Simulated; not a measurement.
# Ti2B2O6, r2SCAN +U: a self-consistent calculation at fixed positions

Program: an electronic-structure code (development build), plane waves with its own PAW datasets. The cell is a known structure type with other elements put in, at an estimated volume. It was generated, and needn't be a real material.

## Input

Lengths are in Å, energies in eV and positions fractional. Keys for the starting density, mixing and convergence are left out.

```yaml
crystal:
  lattice:
    - [4.80390336, 0.0, 0.0]
    - [-2.40195219, 4.16030613, 0.0]
    - [0.0, -2.77353437, 5.01506495]
  atoms:
    - { symbol: Ti, position: [0.0, 0.0, 0.0], spin: 1.0 }
    - { symbol: Ti, position: [0.5, 0.0, 0.5], spin: 1.0 }
    - { symbol: B, position: [0.25, 0.5, 0.75] }
    - { symbol: B, position: [0.75, 0.5, 0.25] }
    - { symbol: O, position: [0.54838, 0.5, 0.75] }
    - { symbol: O, position: [0.25, 0.79838, 0.75] }
    - { symbol: O, position: [0.95162, 0.20162, 0.75] }
    - { symbol: O, position: [0.45162, 0.5, 0.25] }
    - { symbol: O, position: [0.75, 0.20162, 0.25] }
    - { symbol: O, position: [0.04838, 0.79838, 0.25] }
kpoints:
  mp_grid: { grid: [5, 5, 4], shift: [0.0, 0.0, 0.5] }
magnetization:
  spin_polarized: true
scf:
  occupations: { method: fermi_dirac, width: 0.0607 }
  lower_state_search: "off"
hamiltonian:
  pseudopotentials: { kind: paw }
  xc: r2scan
  hubbard:
    projectors: all-electron-ortho-atomic
    sites:
      - { l: d, u_eff: 6.41, site: 0 }
      - { l: d, u_eff: 6.41, site: 1 }
      - { l: p, u_eff: 2.59, site: 4 }
      - { l: p, u_eff: 2.59, site: 5 }
      - { l: p, u_eff: 2.59, site: 6 }
      - { l: p, u_eff: 2.59, site: 7 }
      - { l: p, u_eff: 2.59, site: 8 }
      - { l: p, u_eff: 2.59, site: 9 }
basis:
  ecutwfc: 500
```

## Result

- Free energy: -8733.9806 eV per cell, -873.3981 eV per atom (its zero depends on the PAW datasets)
- Energy extrapolated to zero smearing: -8733.9806 eV per cell
- Valence electrons: 66
- k-points at the start of the run: 50 (the crystal's symmetry wasn't imposed)
- Spin: collinear
- Total spin moment of the cell: about 2.0 μB

Electrons near each atom are the smooth valence density's integral over a sphere (radii in Å: Ti 1.40, B 1.15, O 0.95). The spheres may overlap, only waves up to 11 Å⁻¹ are summed, and the values aren't ionic charges. The spin moments are the program's own, from other spheres that don't overlap.

| Atom | Electrons | Spin moment, μB |
|---|---|---|
| Ti 1 | 10.84 | 0.78 |
| Ti 2 | 10.84 | 0.78 |
| B 3 | 4.59 | 0.00 |
| B 4 | 4.59 | 0.00 |
| O 5 | 5.94 | -0.01 |
| O 6 | 5.94 | -0.01 |
| O 7 | 5.94 | -0.01 |
| O 8 | 5.94 | -0.01 |
| O 9 | 5.94 | -0.01 |
| O 10 | 5.94 | -0.01 |

Long-wave Fourier components of the smooth valence density, as its integral over the cell times exp(-iG·r), in electrons:

| h k l | d, Å | Re | Im |
|---|---|---|---|
| 1 -1 0 | 4.010 | -0.04 | 0.00 |
| 1 0 0 | 4.010 | 0.04 | 0.00 |
| 0 1 0 | 3.641 | 9.11 | 0.00 |
| 1 -1 1 | 3.641 | 9.18 | 0.00 |
| 1 0 -1 | 3.641 | 9.18 | 0.00 |
| 1 -1 -1 | 2.790 | 18.8 | 0.00 |
| 1 0 1 | 2.790 | 18.8 | 0.00 |
| 0 1 -2 | 2.790 | 18.8 | 0.00 |
| 0 0 2 | 2.507 | -13.3 | 0.00 |
| 1 0 -2 | 2.438 | -0.20 | 0.00 |
| 1 -1 2 | 2.438 | 0.20 | 0.00 |
| 1 -2 1 | 2.402 | 2.02 | 0.00 |
| 1 1 -1 | 2.402 | 2.02 | 0.00 |
| 2 -1 0 | 2.402 | 2.10 | 0.00 |

This state isn't known to be the ground state.
